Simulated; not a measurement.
# SnPr, PBE: a self-consistent calculation at fixed positions

Program: an electronic-structure code (development build), plane waves with its own PAW datasets. The cell is a known structure type with other elements put in, then strained and with its atoms displaced. It was generated, and needn't be a real material.

## Input

Lengths are in Å, energies in eV and positions fractional. Keys for the starting density, mixing and convergence are left out.

```yaml
crystal:
  lattice:
    - [0.12133, 3.118425, 3.010831]
    - [3.236154, 0.000629, 3.131532]
    - [3.252845, 3.255818, -0.016062]
  atoms:
    - { symbol: Sn, position: [0.023395, 0.00895, 0.995967] }
    - { symbol: Pr, position: [0.516141, 0.456934, 0.51902] }
kpoints:
  mp_grid: { grid: [5, 5, 5], shift: [0.5, 0.5, 0.5] }
magnetization:
  spin_polarized: false
scf:
  occupations: { method: fermi_dirac }
  lower_state_search: "off"
hamiltonian:
  pseudopotentials: { kind: paw }
  xc: pbe
basis:
  ecutwfc: 420
```

## Result

- Free energy: -12959.0827 eV per cell, -6479.5414 eV per atom (its zero depends on the PAW datasets)
- Energy extrapolated to zero smearing: -12958.8807 eV per cell
- Valence electrons: 27
- k-points at the start of the run: 63
- Spin: not polarised

Electrons near each atom are the smooth valence density's integral over a sphere (radii in Å: Sn 1.40, Pr 1.40). The spheres may overlap, only waves up to 11 Å⁻¹ are summed, and the values aren't ionic charges.

| Atom | Electrons |
|---|---|
| Sn 1 | 12.41 |
| Pr 2 | 10.41 |

Long-wave Fourier components of the smooth valence density, as its integral over the cell times exp(-iG·r), in electrons:

| h k l | d, Å | Re | Im |
|---|---|---|---|
| 0 0 1 | 3.698 | 2.50 | 1.11 |
| 0 1 0 | 3.677 | 2.71 | -2.47 |
| 1 1 1 | 3.672 | 2.32 | -2.07 |
| 1 0 0 | 3.490 | 2.44 | -0.68 |
| 1 0 1 | 3.182 | 14.4 | -2.35 |
| 0 1 1 | 3.180 | 14.5 | 0.62 |
| 1 1 0 | 3.076 | 13.7 | -0.75 |
| 1 1 2 | 2.301 | 9.60 | -1.18 |
| 0 1 -1 | 2.263 | 9.13 | 0.80 |
| 1 2 1 | 2.250 | 8.99 | -0.33 |
| 1 -1 0 | 2.201 | 8.81 | -1.69 |
| 1 0 -1 | 2.173 | 8.74 | -0.93 |
| 2 1 1 | 2.164 | 8.46 | -1.98 |
| 1 0 2 | 1.955 | 2.81 | 0.30 |

This state isn't known to be the ground state.
